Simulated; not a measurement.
# Ir4Ge4La2, PBE: a self-consistent calculation at fixed positions

Program: an electronic-structure code (development build), plane waves with its own PAW datasets. The cell is a known structure type with other elements put in, then strained and with its atoms displaced. It was generated, and needn't be a real material.

## Input

Lengths are in Å, energies in eV and positions fractional. Keys for the starting density, mixing and convergence are left out.

```yaml
crystal:
  lattice:
    - [4.247217, 0.013376, -0.001413]
    - [0.013376, 4.234079, -0.014878]
    - [-0.003364, -0.035406, 10.063715]
  atoms:
    - { symbol: Ir, position: [0.002084, 0.999107, 0.001426] }
    - { symbol: Ir, position: [0.507718, 0.514376, 0.998822] }
    - { symbol: Ge, position: [0.999656, 0.501774, 0.860801] }
    - { symbol: Ge, position: [0.501414, 0.004115, 0.139893] }
    - { symbol: La, position: [0.999057, 0.496321, 0.259107] }
    - { symbol: La, position: [0.495129, 0.004113, 0.739553] }
    - { symbol: Ge, position: [0.99893, 0.995185, 0.499518] }
    - { symbol: Ge, position: [0.49334, 0.507686, 0.497949] }
    - { symbol: Ir, position: [0.989907, 0.499942, 0.629377] }
    - { symbol: Ir, position: [0.494555, 0.994457, 0.373737] }
kpoints:
  mp_grid: { grid: [4, 4, 2], shift: [0.0, 0.0, 0.0] }
magnetization:
  spin_polarized: false
scf:
  occupations: { method: fermi_dirac }
  lower_state_search: "off"
hamiltonian:
  pseudopotentials: { kind: paw }
  xc: pbe
basis:
  ecutwfc: 420
```

## Result

- Free energy: -77428.6923 eV per cell, -7742.8692 eV per atom (its zero depends on the PAW datasets)
- Energy extrapolated to zero smearing: -77428.6044 eV per cell
- Valence electrons: 146
- k-points at the start of the run: 20
- Spin: not polarised

Electrons near each atom are the smooth valence density's integral over a sphere (radii in Å: Ir 1.40, Ge 1.40, La 1.40). The spheres may overlap, only waves up to 11 Å⁻¹ are summed, and the values aren't ionic charges.

| Atom | Electrons |
|---|---|
| Ir 1 | 16.06 |
| Ir 2 | 16.05 |
| Ge 3 | 13.55 |
| Ge 4 | 13.52 |
| La 5 | 8.30 |
| La 6 | 8.29 |
| Ge 7 | 13.46 |
| Ge 8 | 13.46 |
| Ir 9 | 16.39 |
| Ir 10 | 16.40 |

Long-wave Fourier components of the smooth valence density, as its integral over the cell times exp(-iG·r), in electrons:

| h k l | d, Å | Re | Im |
|---|---|---|---|
| 0 0 1 | 10.063 | -1.03 | -0.06 |
| 0 0 2 | 5.032 | 31.8 | 0.25 |
| 1 0 0 | 4.247 | 0.01 | 0.40 |
| 0 1 0 | 4.234 | 0.05 | 2.10 |
| 1 0 -1 | 3.914 | 0.89 | -22.3 |
| 0 1 -1 | 3.913 | -0.23 | 23.1 |
| 1 0 1 | 3.912 | -0.34 | 23.6 |
| 0 1 1 | 3.893 | -0.20 | -23.2 |
| 0 0 3 | 3.354 | 1.93 | -0.89 |
| 0 1 -2 | 3.251 | 1.19 | 2.08 |
| 1 0 -2 | 3.247 | -1.43 | 1.16 |
| 1 0 2 | 3.244 | 0.78 | -0.98 |
| 0 1 2 | 3.228 | -0.38 | 2.01 |
| 1 1 0 | 3.008 | -8.12 | -2.22 |

This state isn't known to be the ground state.
